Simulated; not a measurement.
# SrFeO3, a composed functional: a self-consistent calculation at fixed positions

Program: an electronic-structure code (development build), plane waves with its own PAW datasets. The cell is a known structure type with other elements put in, at an estimated volume. It was generated, and needn't be a real material.

## Input

Lengths are in Å, energies in eV and positions fractional. Keys for the starting density, mixing and convergence are left out.

```yaml
crystal:
  lattice:
    - [3.96241918, 0.0, 0.0]
    - [0.0, 3.96241918, 0.0]
    - [0.0, 0.0, 3.96241918]
  atoms:
    - { symbol: Sr, position: [0.0, 0.0, 0.0], spin: 0.0 }
    - { symbol: Fe, position: [0.5, 0.5, 0.5], spin: 4.0 }
    - { symbol: O, position: [0.5, 0.5, 0.0], spin: 0.0 }
    - { symbol: O, position: [0.0, 0.5, 0.5], spin: 0.0 }
    - { symbol: O, position: [0.5, 0.0, 0.5], spin: 0.0 }
kpoints:
  mp_grid: { grid: [3, 3, 3], shift: [0, 0, 0] }
magnetization:
  spin_polarized: true
scf:
  occupations: { method: methfessel_paxton, width: 0.0973 }
hamiltonian:
  pseudopotentials: { kind: paw }
  xc: { exchange: pbe, correlation: pbe, exx: { coeff: 0.194 } }
basis:
  ecutwfc: 420
```

## Result

The hybrid ran on the mesh above. Its free energy and density were then corrected to a 5×5×5 mesh, by adding the change that a PBE run showed between the two meshes.

- Free energy: -9729.7945 eV per cell, -1945.9589 eV per atom (its zero depends on the PAW datasets)
- Valence electrons: 44
- Spin: collinear
- Total spin moment of the cell: about 4.2 μB

Electrons near each atom are the smooth valence density's integral over a sphere (radii in Å: Sr 1.40, Fe 1.40, O 0.95). The spheres may overlap, only waves up to 11 Å⁻¹ are summed, and the values aren't ionic charges. The spin moments are the program's own, from other spheres that don't overlap.

| Atom | Electrons | Spin moment, μB |
|---|---|---|
| Sr 1 | 8.00 | 0.00 |
| Fe 2 | 15.98 | 3.53 |
| O 3 | 5.65 | 0.04 |
| O 4 | 5.65 | 0.04 |
| O 5 | 5.66 | 0.03 |

Long-wave Fourier components of the smooth valence density, as its integral over the cell times exp(-iG·r), in electrons:

| h k l | d, Å | Re | Im |
|---|---|---|---|
| 0 0 1 | 3.962 | -11.7 | 0.00 |
| 0 1 0 | 3.962 | -11.7 | 0.00 |
| 1 0 0 | 3.962 | -11.7 | 0.00 |
| 0 1 1 | 2.802 | 10.6 | 0.00 |
| 0 1 -1 | 2.802 | 10.6 | 0.00 |
| 1 0 1 | 2.802 | 10.6 | 0.00 |
| 1 0 -1 | 2.802 | 10.6 | 0.00 |
| 1 1 0 | 2.802 | 10.6 | 0.00 |
| 1 -1 0 | 2.802 | 10.6 | 0.00 |
| 1 1 1 | 2.288 | 4.50 | 0.00 |
| 1 1 -1 | 2.288 | 4.50 | 0.00 |
| 1 -1 1 | 2.288 | 4.50 | 0.00 |
| 1 -1 -1 | 2.288 | 4.50 | 0.00 |
| 0 0 2 | 1.981 | 19.3 | 0.00 |

This state isn't known to be the ground state.
